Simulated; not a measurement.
# Cd2Cl4, BLYP: a self-consistent calculation at fixed positions

Program: an electronic-structure code (development build), plane waves with its own PAW datasets. The cell is disordered. It was generated, and needn't be a real material.

## Input

Lengths are in Å, energies in eV and positions fractional. Keys for the starting density, mixing and convergence are left out.

```yaml
crystal:
  lattice:
    - [6.789022, -0.002891, -0.333605]
    - [-1.183645, 5.057797, -0.301601]
    - [0.095323, -0.43677, 4.923441]
  atoms:
    - { symbol: Cd, position: [0.656441, 0.025445, 0.587608] }
    - { symbol: Cd, position: [0.30603, 0.778367, 0.03625] }
    - { symbol: Cl, position: [0.389547, 0.432417, 0.488438] }
    - { symbol: Cl, position: [0.039731, 0.195246, 0.000971] }
    - { symbol: Cl, position: [0.972459, 0.538575, 0.47472] }
    - { symbol: Cl, position: [0.695535, 0.541732, 0.032113] }
kpoints:
  mp_grid: { grid: [3, 4, 4], shift: [0.0, 0.0, 0.5] }
magnetization:
  spin_polarized: false
scf:
  occupations: { method: fermi_dirac }
  lower_state_search: "off"
hamiltonian:
  pseudopotentials: { kind: paw }
  xc: blyp
basis:
  ecutwfc: 420
```

## Result

- Free energy: -20879.3459 eV per cell, -3479.8910 eV per atom (its zero depends on the PAW datasets)
- Energy extrapolated to zero smearing: -20879.2527 eV per cell
- Valence electrons: 68
- k-points at the start of the run: 24
- Spin: not polarised

Electrons near each atom are the smooth valence density's integral over a sphere (radii in Å: Cd 1.40, Cl 1.28). The spheres may overlap, only waves up to 11 Å⁻¹ are summed, and the values aren't ionic charges.

| Atom | Electrons |
|---|---|
| Cd 1 | 18.33 |
| Cd 2 | 18.33 |
| Cl 3 | 6.06 |
| Cl 4 | 6.05 |
| Cl 5 | 6.04 |
| Cl 6 | 6.05 |

Long-wave Fourier components of the smooth valence density, as its integral over the cell times exp(-iG·r), in electrons:

| h k l | d, Å | Re | Im |
|---|---|---|---|
| 1 0 0 | 6.609 | -10.9 | -0.53 |
| 0 1 0 | 5.006 | 5.75 | 9.18 |
| 0 0 1 | 4.879 | 2.04 | 2.66 |
| 1 -1 0 | 4.527 | -20.9 | 14.1 |
| 1 0 -1 | 4.054 | 13.5 | -16.4 |
| 0 1 -1 | 3.809 | -9.32 | 5.21 |
| 1 0 1 | 3.808 | -5.04 | -22.8 |
| 1 1 0 | 3.608 | 5.01 | 1.49 |
| 1 -1 1 | 3.495 | -6.93 | -8.14 |
| 2 0 0 | 3.305 | -11.3 | -3.10 |
| 0 1 1 | 3.246 | 0.05 | 21.6 |
| 1 -1 -1 | 3.166 | 4.31 | -3.70 |
| 1 1 -1 | 3.135 | 27.7 | -23.0 |
| 2 -1 0 | 3.109 | 3.51 | -1.16 |

This state isn't known to be the ground state.
